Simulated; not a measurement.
# Mo2Al2B2, PBE0: a self-consistent calculation at fixed positions

Program: an electronic-structure code (development build), plane waves with its own PAW datasets. The cell matches entry 4343331 of the Crystallography Open Database, at 0.981 times its volume per atom.

## Input

Lengths are in Å, energies in eV and positions fractional. Keys for the starting density, mixing and convergence are left out.

```yaml
crystal:
  lattice:
    - [3.178755, 0.0, 0.0]
    - [1.589377, -6.917496, 0.0]
    - [0.0, 0.0, -3.074409]
  atoms:
    - { symbol: Mo, position: [0.41052, 0.17896, 0.75] }
    - { symbol: Mo, position: [0.58948, 0.82104, 0.25] }
    - { symbol: Al, position: [0.19849, 0.60302, 0.75] }
    - { symbol: Al, position: [0.80151, 0.39698, 0.25] }
    - { symbol: B, position: [0.9662, 0.0676, 0.25] }
    - { symbol: B, position: [0.0338, 0.9324, 0.75] }
kpoints:
  mp_grid: { grid: [4, 2, 4], shift: [0, 0, 0] }
magnetization:
  spin_polarized: false
scf:
  occupations: { method: gaussian, width: 0.0537 }
hamiltonian:
  pseudopotentials: { kind: paw }
  xc: pbe0
basis:
  ecutwfc: 420
```

## Result

The hybrid ran on the mesh above. Its free energy and density were then corrected to a 6×3×6 mesh, by adding the change that a PBE run showed between the two meshes.

- Free energy: -11306.3079 eV per cell, -1884.3847 eV per atom (its zero depends on the PAW datasets)
- Valence electrons: 40
- k-points at the start of the run: 18
- Spin: not polarised

Electrons near each atom are the smooth valence density's integral over a sphere (radii in Å: Mo 1.40, Al 1.40, B 1.15). The spheres may overlap, only waves up to 11 Å⁻¹ are summed, and the values aren't ionic charges.

| Atom | Electrons |
|---|---|
| Mo 1 | 13.08 |
| Mo 2 | 13.08 |
| Al 3 | 2.61 |
| Al 4 | 2.61 |
| B 5 | 3.36 |
| B 6 | 3.36 |

Long-wave Fourier components of the smooth valence density, as its integral over the cell times exp(-iG·r), in electrons:

| h k l | d, Å | Re | Im |
|---|---|---|---|
| 0 1 0 | 6.918 | 11.8 | 0.00 |
| 0 2 0 | 3.459 | -8.46 | 0.00 |
| 1 0 0 | 3.098 | -10.3 | 0.00 |
| 1 1 0 | 3.098 | -10.3 | 0.00 |
| 0 1 1 | 2.809 | 11.5 | 0.00 |
| 0 1 -1 | 2.809 | -11.5 | 0.00 |
| 1 2 0 | 2.617 | 2.92 | 0.00 |
| 1 -1 0 | 2.617 | 2.92 | 0.00 |
| 0 3 0 | 2.306 | -10.0 | 0.00 |
| 0 2 1 | 2.298 | 7.25 | 0.00 |
| 0 2 -1 | 2.298 | -7.25 | 0.00 |
| 1 0 1 | 2.182 | 5.57 | 0.00 |
| 1 0 -1 | 2.182 | -5.57 | 0.00 |
| 1 1 1 | 2.182 | -5.57 | 0.00 |

This state isn't known to be the ground state.
